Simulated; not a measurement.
# Fe2Ni2S, r2SCAN: a self-consistent calculation at fixed positions

Program: an electronic-structure code (development build), plane waves with its own PAW datasets. The cell is a known structure type with other elements put in, at an estimated volume. It was generated, and needn't be a real material.

## Input

Lengths are in Å, energies in eV and positions fractional. Keys for the starting density, mixing and convergence are left out.

```yaml
crystal:
  lattice:
    - [3.268823, 0.0, 0.0]
    - [-1.634412, 2.830888, 0.0]
    - [-1.634412, 0.943629, 7.633763]
  atoms:
    - { symbol: Fe, position: [0.10902, 0.89098, 0.32706] }
    - { symbol: Fe, position: [0.89098, 0.10902, 0.67294] }
    - { symbol: Ni, position: [0.71648, 0.28352, 0.14944] }
    - { symbol: Ni, position: [0.28352, 0.71648, 0.85056] }
    - { symbol: S, position: [0.5, 0.5, 0.5] }
kpoints:
  mp_grid: { grid: [6, 6, 3], shift: [0.5, 0.5, 0.5] }
magnetization:
  spin_polarized: false
scf:
  occupations: { method: fermi_dirac }
  lower_state_search: "off"
hamiltonian:
  pseudopotentials: { kind: paw }
  xc: r2scan
basis:
  ecutwfc: 500
```

## Result

- Free energy: -21563.3902 eV per cell, -4312.6780 eV per atom (its zero depends on the PAW datasets)
- Energy extrapolated to zero smearing: -21563.1775 eV per cell
- Valence electrons: 74
- k-points at the start of the run: 33
- Spin: not polarised

Electrons near each atom are the smooth valence density's integral over a sphere (radii in Å: Fe 1.40, Ni 1.38, S 1.32). The spheres may overlap, only waves up to 11 Å⁻¹ are summed, and the values aren't ionic charges.

| Atom | Electrons |
|---|---|
| Fe 1 | 15.97 |
| Fe 2 | 15.97 |
| Ni 3 | 17.44 |
| Ni 4 | 17.44 |
| S 5 | 5.73 |

Long-wave Fourier components of the smooth valence density, as its integral over the cell times exp(-iG·r), in electrons:

| h k l | d, Å | Re | Im |
|---|---|---|---|
| 0 0 1 | 7.634 | 0.97 | 0.00 |
| 0 0 2 | 3.817 | -20.3 | 0.00 |
| 0 1 0 | 2.809 | 9.32 | 0.00 |
| 1 -1 -1 | 2.809 | 9.32 | 0.00 |
| 1 0 0 | 2.809 | 9.32 | 0.00 |
| 0 1 1 | 2.748 | -17.2 | 0.00 |
| 1 -1 0 | 2.748 | -17.2 | 0.00 |
| 1 0 -1 | 2.748 | -17.2 | 0.00 |
| 0 0 3 | 2.545 | -5.11 | 0.00 |
| 0 1 -1 | 2.538 | -0.45 | 0.00 |
| 1 -1 -2 | 2.538 | -0.45 | 0.00 |
| 1 0 1 | 2.538 | -0.45 | 0.00 |
| 0 1 2 | 2.408 | -41.4 | 0.00 |
| 1 -1 1 | 2.408 | -41.4 | 0.00 |

This state isn't known to be the ground state.
